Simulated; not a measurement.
# O6Sr6Si2P2, RPBE: a self-consistent calculation at fixed positions

Program: an electronic-structure code (development build), plane waves with its own PAW datasets. The cell is a known structure type with other elements put in, at an estimated volume. It was generated, and needn't be a real material.

## Input

Lengths are in Å, energies in eV and positions fractional. Keys for the starting density, mixing and convergence are left out.

```yaml
crystal:
  lattice:
    - [5.360287, 0.0, 0.0]
    - [-2.680144, 4.642147, 0.0]
    - [0.0, 0.0, 12.950715]
  atoms:
    - { symbol: O, position: [0.51558, 0.03116, 0.25] }
    - { symbol: O, position: [0.48442, 0.51558, 0.75] }
    - { symbol: O, position: [0.96884, 0.48442, 0.25] }
    - { symbol: O, position: [0.48442, 0.96884, 0.75] }
    - { symbol: O, position: [0.51558, 0.48442, 0.25] }
    - { symbol: O, position: [0.03116, 0.51558, 0.75] }
    - { symbol: Sr, position: [0.0, 0.0, 0.25] }
    - { symbol: Sr, position: [0.0, 0.0, 0.75] }
    - { symbol: Sr, position: [0.3333, 0.6667, 0.10001] }
    - { symbol: Sr, position: [0.6666, 0.3333, 0.60001] }
    - { symbol: Sr, position: [0.3333, 0.6667, 0.39999] }
    - { symbol: Sr, position: [0.6667, 0.3334, 0.89999] }
    - { symbol: Si, position: [0.3333, 0.6667, 0.75] }
    - { symbol: Si, position: [0.6666, 0.3333, 0.25] }
    - { symbol: P, position: [0.0, 0.0, 0.0] }
    - { symbol: P, position: [0.0, 0.0, 0.5] }
kpoints:
  mp_grid: { grid: [4, 4, 2], shift: [0.0, 0.0, 0.5] }
magnetization:
  spin_polarized: false
scf:
  occupations: { method: methfessel_paxton, width: 0.1341 }
  lower_state_search: "off"
hamiltonian:
  pseudopotentials: { kind: paw }
  xc: rpbe
basis:
  ecutwfc: 420
```

## Result

- Free energy: -27526.7158 eV per cell, -1720.4197 eV per atom (its zero depends on the PAW datasets)
- Energy extrapolated to zero smearing: -27526.7141 eV per cell
- Valence electrons: 114
- k-points at the start of the run: 16
- Spin: not polarised

Electrons near each atom are the smooth valence density's integral over a sphere (radii in Å: O 0.95, Sr 1.40, Si 1.40, P 1.39). The spheres may overlap, only waves up to 11 Å⁻¹ are summed, and the values aren't ionic charges.

| Atom | Electrons |
|---|---|
| O 1 | 6.03 |
| O 2 | 6.03 |
| O 3 | 6.03 |
| O 4 | 6.03 |
| O 5 | 6.03 |
| O 6 | 6.03 |
| Sr 7 | 8.07 |
| Sr 8 | 8.07 |
| Sr 9 | 8.03 |
| Sr 10 | 8.03 |
| Sr 11 | 8.03 |
| Sr 12 | 8.03 |
| Si 13 | 9.96 |
| Si 14 | 9.96 |
| P 15 | 4.30 |
| P 16 | 4.30 |

Long-wave Fourier components of the smooth valence density, as its integral over the cell times exp(-iG·r), in electrons:

| h k l | d, Å | Re | Im |
|---|---|---|---|
| 0 0 2 | 6.475 | -37.5 | 0.00 |
| 0 1 0 | 4.642 | -6.12 | 0.00 |
| 1 -1 0 | 4.642 | -6.13 | -0.01 |
| 1 0 0 | 4.642 | -6.13 | 0.00 |
| 0 1 1 | 4.370 | 5.57 | 0.00 |
| 0 1 -1 | 4.370 | -5.57 | 0.00 |
| 1 -1 1 | 4.370 | 5.57 | 0.00 |
| 1 -1 -1 | 4.370 | -5.57 | 0.00 |
| 1 0 1 | 4.370 | -5.57 | 0.00 |
| 1 0 -1 | 4.370 | 5.58 | 0.00 |
| 0 1 2 | 3.773 | 2.28 | 0.00 |
| 0 1 -2 | 3.773 | 2.28 | 0.00 |
| 1 -1 2 | 3.773 | 2.28 | 0.00 |
| 1 -1 -2 | 3.773 | 2.28 | 0.00 |

This state isn't known to be the ground state.
